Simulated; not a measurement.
# RuYb, HSE06: a self-consistent calculation at fixed positions

Program: an electronic-structure code (development build), plane waves with its own PAW datasets. The cell is a known structure type with other elements put in, then strained and with its atoms displaced. It was generated, and needn't be a real material.

## Input

Lengths are in Å, energies in eV and positions fractional. Keys for the starting density, mixing and convergence are left out.

```yaml
crystal:
  lattice:
    - [3.221164, 0.06151, 0.055088]
    - [0.06151, 3.33525, -0.019584]
    - [0.055088, -0.019584, 3.256241]
  atoms:
    - { symbol: Ru, position: [0.510455, 0.480308, 0.509313] }
    - { symbol: Yb, position: [0.037298, 0.005514, 0.023826] }
kpoints:
  mp_grid: { grid: [3, 3, 3], shift: [0, 0, 0] }
magnetization:
  spin_polarized: false
scf:
  occupations: { method: fermi_dirac, width: 0.0905 }
hamiltonian:
  pseudopotentials: { kind: paw }
  xc: hse06
basis:
  ecutwfc: 420
```

## Result

The hybrid ran on the mesh above. Its free energy and density were then corrected to a 6×5×6 mesh, by adding the change that a PBE run showed between the two meshes.

- Free energy: -19672.8557 eV per cell, -9836.4278 eV per atom (its zero depends on the PAW datasets)
- Valence electrons: 40
- k-points at the start of the run: 14
- Spin: not polarised

Electrons near each atom are the smooth valence density's integral over a sphere (radii in Å: Ru 1.40, Yb 1.40). The spheres may overlap, only waves up to 11 Å⁻¹ are summed, and the values aren't ionic charges.

| Atom | Electrons |
|---|---|
| Ru 1 | 15.25 |
| Yb 2 | 22.48 |

Long-wave Fourier components of the smooth valence density, as its integral over the cell times exp(-iG·r), in electrons:

| h k l | d, Å | Re | Im |
|---|---|---|---|
| 0 1 0 | 3.333 | 6.96 | -1.93 |
| 0 0 1 | 3.255 | 6.69 | -1.97 |
| 1 0 0 | 3.218 | 6.39 | -3.32 |
| 1 1 0 | 2.360 | 20.9 | -3.26 |
| 0 1 -1 | 2.344 | 21.0 | 2.92 |
| 1 0 1 | 2.329 | 20.0 | -6.06 |
| 0 1 1 | 2.314 | 20.6 | -2.04 |
| 1 -1 0 | 2.273 | 20.1 | -4.00 |
| 1 0 -1 | 2.250 | 20.3 | -1.18 |
| 1 1 1 | 1.925 | 5.04 | -4.65 |
| 1 1 -1 | 1.896 | 5.93 | -1.95 |
| 1 -1 1 | 1.893 | 5.47 | -2.56 |
| 1 -1 -1 | 1.835 | 5.90 | 0.10 |
| 0 2 0 | 1.667 | 13.2 | 0.31 |

This state isn't known to be the ground state.
